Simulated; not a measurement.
# NpN2, HSE06: a self-consistent calculation at fixed positions

Program: an electronic-structure code (development build), plane waves with its own PAW datasets. The cell matches entry 4117452 of the Crystallography Open Database, at 1.018 times its volume per atom.

## Input

Lengths are in Å, energies in eV and positions fractional. Keys for the starting density, mixing and convergence are left out.

```yaml
crystal:
  lattice:
    - [0.0, 2.677924, 2.677924]
    - [2.677924, 0.0, 2.677924]
    - [2.677924, 2.677924, 0.0]
  atoms:
    - { symbol: Np, position: [0.0, 0.0, 0.0] }
    - { symbol: "N", position: [0.25, 0.25, 0.25] }
    - { symbol: "N", position: [0.75, 0.75, 0.75] }
kpoints:
  mp_grid: { grid: [4, 4, 4], shift: [0, 0, 0] }
magnetization:
  spin_polarized: false
scf:
  occupations: { method: gaussian, width: 0.0168 }
hamiltonian:
  pseudopotentials: { kind: paw }
  xc: hse06
basis:
  ecutwfc: 420
```

## Result

The hybrid ran on the mesh above. Its free energy and density were then corrected to a 6×6×6 mesh, by adding the change that a PBE run showed between the two meshes.

- Free energy: -15332.3099 eV per cell, -5110.7700 eV per atom (its zero depends on the PAW datasets)
- Valence electrons: 25
- Spin: not polarised

Electrons near each atom are the smooth valence density's integral over a sphere (radii in Å: Np 1.40, N 1.02). The spheres may overlap, only waves up to 11 Å⁻¹ are summed, and the values aren't ionic charges.

| Atom | Electrons |
|---|---|
| Np 1 | 12.20 |
| N 2 | 4.89 |
| N 3 | 4.89 |

Long-wave Fourier components of the smooth valence density, as the integral over the cell of the density times exp(-iG·r), in electrons:

| h k l | d, Å | Re | Im |
|---|---|---|---|
| 0 0 1 | 3.092 | 6.64 | 0.00 |
| 0 1 0 | 3.092 | 6.63 | 0.00 |
| 1 0 0 | 3.092 | 6.63 | 0.00 |
| 1 1 1 | 3.092 | 6.64 | 0.00 |
| 0 1 1 | 2.678 | -0.93 | 0.00 |
| 1 0 1 | 2.678 | -0.94 | 0.00 |
| 1 1 0 | 2.678 | -0.97 | 0.00 |
| 0 1 -1 | 1.894 | 5.94 | 0.00 |
| 1 0 -1 | 1.894 | 5.94 | 0.00 |
| 1 1 2 | 1.894 | 5.97 | 0.00 |
| 1 2 1 | 1.894 | 5.93 | 0.00 |
| 1 -1 0 | 1.894 | 5.94 | 0.00 |
| 2 1 1 | 1.894 | 5.92 | 0.00 |
| 0 1 2 | 1.615 | 1.10 | 0.00 |

A later search on this cell and these settings reached a lower state, so the state above isn't the ground state.
